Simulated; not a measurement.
# BaB2O5Cu, r2SCAN +U: a self-consistent calculation at fixed positions

Program: an electronic-structure code (development build), plane waves with its own PAW datasets. The cell is a slab in vacuum. It was generated, and needn't be a real material.

## Input

Lengths are in Å, energies in eV and positions fractional. Keys for the starting density, mixing and convergence are left out.

```yaml
crystal:
  lattice:
    - [5.742378, 0.0, 0.0]
    - [0.159772, 3.991745, 0.0]
    - [0.0, 0.0, 21.88696772]
  atoms:
    - { symbol: Ba, position: [0.011064, 0.027292, 0.38835896] }
    - { symbol: B, position: [0.702971, 0.682549, 0.50649208] }
    - { symbol: B, position: [0.441096, 0.426834, 0.41722712] }
    - { symbol: O, position: [0.641902, 0.533479, 0.4476152] }
    - { symbol: O, position: [0.879711, 0.839562, 0.52726773] }
    - { symbol: O, position: [0.08928, 0.380888, 0.61164104] }
    - { symbol: O, position: [0.482096, 0.625934, 0.55018756] }
    - { symbol: O, position: [0.234002, 0.549663, 0.44468083] }
    - { symbol: Cu, position: [0.174646, 0.571456, 0.53762039] }
kpoints:
  mp_grid: { grid: [3, 5, 1], shift: [0.0, 0.5, 0.0] }
magnetization:
  spin_polarized: true
scf:
  occupations: { method: fermi_dirac }
hamiltonian:
  pseudopotentials: { kind: paw }
  xc: r2scan
  hubbard:
    projectors: all-electron-ortho-atomic
    sites: [{ species: Cu, l: d, u_eff: 4.61 }]
efield:
  axis: 3
  dipole_correction: true
basis:
  ecutwfc: 500
```

## Result

- Free energy: -15747.3549 eV per cell, -1749.7061 eV per atom (its zero depends on the PAW datasets)
- Energy extrapolated to zero smearing: -15747.2998 eV per cell
- Valence electrons: 65
- k-points at the start of the run: 8
- Spin: collinear
- Total spin moment of the cell: about 2.5 μB

Electrons near each atom are the smooth valence density's integral over a sphere (radii in Å: Ba 1.40, B 1.15, O 0.95, Cu 1.40). The spheres may overlap, only waves up to 11 Å⁻¹ are summed, and the values aren't ionic charges. The spin moments are the program's own, from other spheres that don't overlap.

| Atom | Electrons | Spin moment, μB |
|---|---|---|
| Ba 1 | 7.31 | 0.00 |
| B 2 | 4.57 | 0.00 |
| B 3 | 4.00 | -0.03 |
| O 4 | 5.95 | -0.01 |
| O 5 | 5.89 | 0.04 |
| O 6 | 5.21 | 1.33 |
| O 7 | 5.64 | 0.23 |
| O 8 | 5.84 | 0.00 |
| Cu 9 | 19.13 | 0.68 |

Eigenvalues of the Hubbard occupation matrices (spin up; spin down):

- Cu 9 3d: 0.98 0.99 0.99 0.99 1.00; 0.44 0.94 0.97 0.99 0.99

Long-wave Fourier components of the smooth valence density, as its integral over the cell times exp(-iG·r), in electrons:

| h k l | d, Å | Re | Im |
|---|---|---|---|
| 0 0 1 | 21.887 | -58.7 | -0.28 |
| 0 0 2 | 10.944 | 42.6 | -1.34 |
| 0 0 3 | 7.296 | -23.5 | 5.16 |
| 1 0 0 | 5.738 | 11.9 | -15.6 |
| 1 0 1 | 5.550 | -6.07 | 15.7 |
| 1 0 -1 | 5.550 | -13.3 | 12.5 |
| 0 0 4 | 5.472 | 7.72 | -9.85 |
| 1 0 2 | 5.082 | -2.13 | -13.5 |
| 1 0 -2 | 5.082 | 10.8 | -6.78 |
| 1 0 3 | 4.510 | 9.10 | 10.5 |
| 1 0 -3 | 4.510 | -7.13 | 0.05 |
| 0 0 5 | 4.377 | 1.76 | 13.8 |
| 0 1 0 | 3.992 | -26.0 | 14.0 |
| 1 0 4 | 3.960 | -11.9 | -7.71 |

This state isn't known to be the ground state.
